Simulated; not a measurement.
# Se8Nd4Cu4, PBE: a self-consistent calculation at fixed positions

Program: an electronic-structure code (development build), plane waves with its own PAW datasets. The cell is strained, with displaced atoms. It was generated, and needn't be a real material.

## Input

Lengths are in Å, energies in eV and positions fractional. Keys for the starting density, mixing and convergence are left out.

```yaml
crystal:
  lattice:
    - [6.811321, -0.017556, 0.070883]
    - [-0.019466, 7.644572, -0.024497]
    - [-0.844297, -0.020866, 7.073101]
  atoms:
    - { symbol: Se, position: [0.569466, 0.28539, 0.005347] }
    - { symbol: Se, position: [0.414725, 0.749714, 0.502413] }
    - { symbol: Se, position: [0.42956, 0.724581, 0.011352] }
    - { symbol: Se, position: [0.591798, 0.228265, 0.488529] }
    - { symbol: Se, position: [0.117426, 0.365661, 0.278783] }
    - { symbol: Se, position: [0.918484, 0.925631, 0.224843] }
    - { symbol: Se, position: [0.884153, 0.614946, 0.71091] }
    - { symbol: Se, position: [0.124267, 0.13524, 0.777865] }
    - { symbol: Nd, position: [0.282527, 0.035249, 0.233323] }
    - { symbol: Nd, position: [0.721136, 0.555629, 0.32143] }
    - { symbol: Nd, position: [0.703088, 0.962763, 0.797755] }
    - { symbol: Nd, position: [0.291713, 0.432484, 0.718151] }
    - { symbol: Cu, position: [0.028479, 0.670854, 0.027552] }
    - { symbol: Cu, position: [0.916474, 0.172415, 0.427331] }
    - { symbol: Cu, position: [0.924436, 0.328908, 0.970193] }
    - { symbol: Cu, position: [0.057557, 0.866897, 0.559261] }
kpoints:
  mp_grid: { grid: [3, 3, 3], shift: [0.5, 0.0, 0.0] }
magnetization:
  spin_polarized: false
scf:
  occupations: { method: fermi_dirac }
  lower_state_search: "off"
hamiltonian:
  pseudopotentials: { kind: paw }
  xc: pbe
basis:
  ecutwfc: 420
```

## Result

- Free energy: -99588.6071 eV per cell, -6224.2879 eV per atom (its zero depends on the PAW datasets)
- Energy extrapolated to zero smearing: -99587.3015 eV per cell
- Valence electrons: 260
- k-points at the start of the run: 14
- Spin: not polarised

Electrons near each atom are the smooth valence density's integral over a sphere (radii in Å: Se 1.40, Nd 1.40, Cu 1.40). The spheres may overlap, only waves up to 11 Å⁻¹ are summed, and the values aren't ionic charges.

| Atom | Electrons |
|---|---|
| Se 1 | 15.08 |
| Se 2 | 15.05 |
| Se 3 | 14.97 |
| Se 4 | 15.11 |
| Se 5 | 15.14 |
| Se 6 | 15.25 |
| Se 7 | 15.10 |
| Se 8 | 15.14 |
| Nd 9 | 11.60 |
| Nd 10 | 11.49 |
| Nd 11 | 11.45 |
| Nd 12 | 11.57 |
| Cu 13 | 18.34 |
| Cu 14 | 18.73 |
| Cu 15 | 18.45 |
| Cu 16 | 18.46 |

Long-wave Fourier components of the smooth valence density, as its integral over the cell times exp(-iG·r), in electrons:

| h k l | d, Å | Re | Im |
|---|---|---|---|
| 0 1 0 | 7.644 | 2.92 | -8.73 |
| 0 0 1 | 7.081 | -1.61 | -3.32 |
| 1 0 0 | 6.772 | 48.2 | 4.71 |
| 0 1 -1 | 5.212 | -16.9 | 4.89 |
| 1 0 -1 | 5.182 | -0.78 | 3.18 |
| 0 1 1 | 5.178 | -29.7 | -4.22 |
| 1 -1 0 | 5.084 | -4.88 | -0.54 |
| 1 1 0 | 5.054 | 20.0 | -6.35 |
| 1 0 1 | 4.649 | 3.24 | -2.34 |
| 1 1 -1 | 4.290 | -11.6 | 12.1 |
| 1 -1 -1 | 4.289 | -19.9 | -2.51 |
| 1 -1 1 | 3.987 | -15.7 | 0.71 |
| 1 1 1 | 3.958 | -32.0 | -7.20 |
| 0 2 0 | 3.822 | -42.8 | -0.52 |

This state isn't known to be the ground state.
